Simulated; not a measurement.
# Mn2As2Hg, PBE: a self-consistent calculation at fixed positions

Program: an electronic-structure code (development build), plane waves with its own PAW datasets. The cell is a known structure type with other elements put in, then strained and with its atoms displaced. It was generated, and needn't be a real material.

## Input

Lengths are in Å, energies in eV and positions fractional. Keys for the starting density, mixing and convergence are left out.

```yaml
crystal:
  lattice:
    - [4.255959, -0.027459, -0.000751]
    - [-2.151759, 3.903842, -0.087037]
    - [-0.001204, -0.16183, 7.122673]
  atoms:
    - { symbol: Mn, position: [0.326028, 0.634517, 0.357701] }
    - { symbol: Mn, position: [0.656013, 0.306562, 0.6354] }
    - { symbol: As, position: [0.34469, 0.689613, 0.76789] }
    - { symbol: As, position: [0.642731, 0.309574, 0.236266] }
    - { symbol: Hg, position: [0.996779, 0.984224, 0.992102] }
kpoints:
  mp_grid: { grid: [5, 5, 3], shift: [0.5, 0.5, 0.0] }
magnetization:
  spin_polarized: false
scf:
  occupations: { method: fermi_dirac }
  lower_state_search: "off"
hamiltonian:
  pseudopotentials: { kind: paw }
  xc: pbe
basis:
  ecutwfc: 420
```

## Result

- Free energy: -31318.6112 eV per cell, -6263.7222 eV per atom (its zero depends on the PAW datasets)
- Energy extrapolated to zero smearing: -31318.3940 eV per cell
- Valence electrons: 80
- k-points at the start of the run: 38
- Spin: not polarised

Electrons near each atom are the smooth valence density's integral over a sphere (radii in Å: Mn 1.40, As 1.40, Hg 1.40). The spheres may overlap, only waves up to 11 Å⁻¹ are summed, and the values aren't ionic charges.

| Atom | Electrons |
|---|---|
| Mn 1 | 14.00 |
| Mn 2 | 13.98 |
| As 3 | 13.88 |
| As 4 | 13.89 |
| Hg 5 | 18.49 |

Long-wave Fourier components of the smooth valence density, as its integral over the cell times exp(-iG·r), in electrons:

| h k l | d, Å | Re | Im |
|---|---|---|---|
| 0 0 1 | 7.117 | 3.03 | 0.47 |
| 0 1 0 | 3.887 | -5.65 | -0.80 |
| 1 -1 0 | 3.753 | -8.48 | -0.17 |
| 1 0 0 | 3.713 | -10.7 | -0.90 |
| 0 0 2 | 3.559 | -11.5 | 1.80 |
| 0 1 -1 | 3.478 | 26.2 | -0.21 |
| 1 -1 1 | 3.349 | 15.8 | -3.18 |
| 0 1 1 | 3.348 | 14.1 | 6.72 |
| 1 0 -1 | 3.323 | 16.8 | -0.61 |
| 1 -1 -1 | 3.291 | 22.2 | 0.34 |
| 1 0 1 | 3.263 | 21.8 | 0.78 |
| 0 1 -2 | 2.686 | 39.1 | 2.85 |
| 1 -1 2 | 2.610 | 2.67 | 1.57 |
| 1 0 -2 | 2.598 | 4.24 | -0.55 |

This state isn't known to be the ground state.
